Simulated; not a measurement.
# SbSi, BLYP: a self-consistent calculation at fixed positions

Program: an electronic-structure code (development build), plane waves with its own PAW datasets. The cell is a known structure type with other elements put in, then strained and with its atoms displaced. It was generated, and needn't be a real material.

## Input

Lengths are in Å, energies in eV and positions fractional. Keys for the starting density, mixing and convergence are left out.

```yaml
crystal:
  lattice:
    - [0.048476, 3.92578, 0.022838]
    - [3.887019, 0.048476, 0.043317]
    - [1.933747, 1.969202, -3.062839]
  atoms:
    - { symbol: Sb, position: [0.470629, 0.400952, 0.141362] }
    - { symbol: Si, position: [0.136875, 0.132883, 0.817648] }
kpoints:
  mp_grid: { grid: [5, 5, 6], shift: [0.5, 0.5, 0.5] }
magnetization:
  spin_polarized: false
scf:
  occupations: { method: methfessel_paxton, width: 0.1062 }
  lower_state_search: "off"
hamiltonian:
  pseudopotentials: { kind: paw }
  xc: blyp
basis:
  ecutwfc: 420
```

## Result

- Free energy: -7138.0107 eV per cell, -3569.0053 eV per atom (its zero depends on the PAW datasets)
- Energy extrapolated to zero smearing: -7138.0108 eV per cell
- Valence electrons: 19
- k-points at the start of the run: 75
- Spin: not polarised

Electrons near each atom are the smooth valence density's integral over a sphere (radii in Å: Sb 1.40, Si 1.40). The spheres may overlap, only waves up to 11 Å⁻¹ are summed, and the values aren't ionic charges.

| Atom | Electrons |
|---|---|
| Sb 1 | 13.44 |
| Si 2 | 3.60 |

Long-wave Fourier components of the smooth valence density, as its integral over the cell times exp(-iG·r), in electrons:

| h k l | d, Å | Re | Im |
|---|---|---|---|
| 1 0 0 | 3.332 | -8.57 | -2.84 |
| 0 1 0 | 3.324 | -6.88 | -6.62 |
| 1 0 1 | 3.298 | -5.98 | 6.59 |
| 0 1 1 | 3.259 | -7.88 | 2.93 |
| 0 0 1 | 3.095 | 6.27 | -5.99 |
| 1 1 1 | 2.796 | 9.13 | -1.15 |
| 1 -1 0 | 2.728 | 8.27 | -3.51 |
| 1 1 0 | 2.100 | 4.22 | 4.36 |
| 1 -1 1 | 2.054 | 1.43 | -5.76 |
| 1 1 2 | 2.051 | 3.38 | -4.89 |
| 1 -1 -1 | 2.039 | 5.31 | 2.56 |
| 2 0 1 | 1.962 | 4.98 | -2.85 |
| 0 2 1 | 1.943 | 5.30 | 1.95 |
| 0 1 -1 | 1.839 | -0.29 | -5.14 |

This state isn't known to be the ground state.
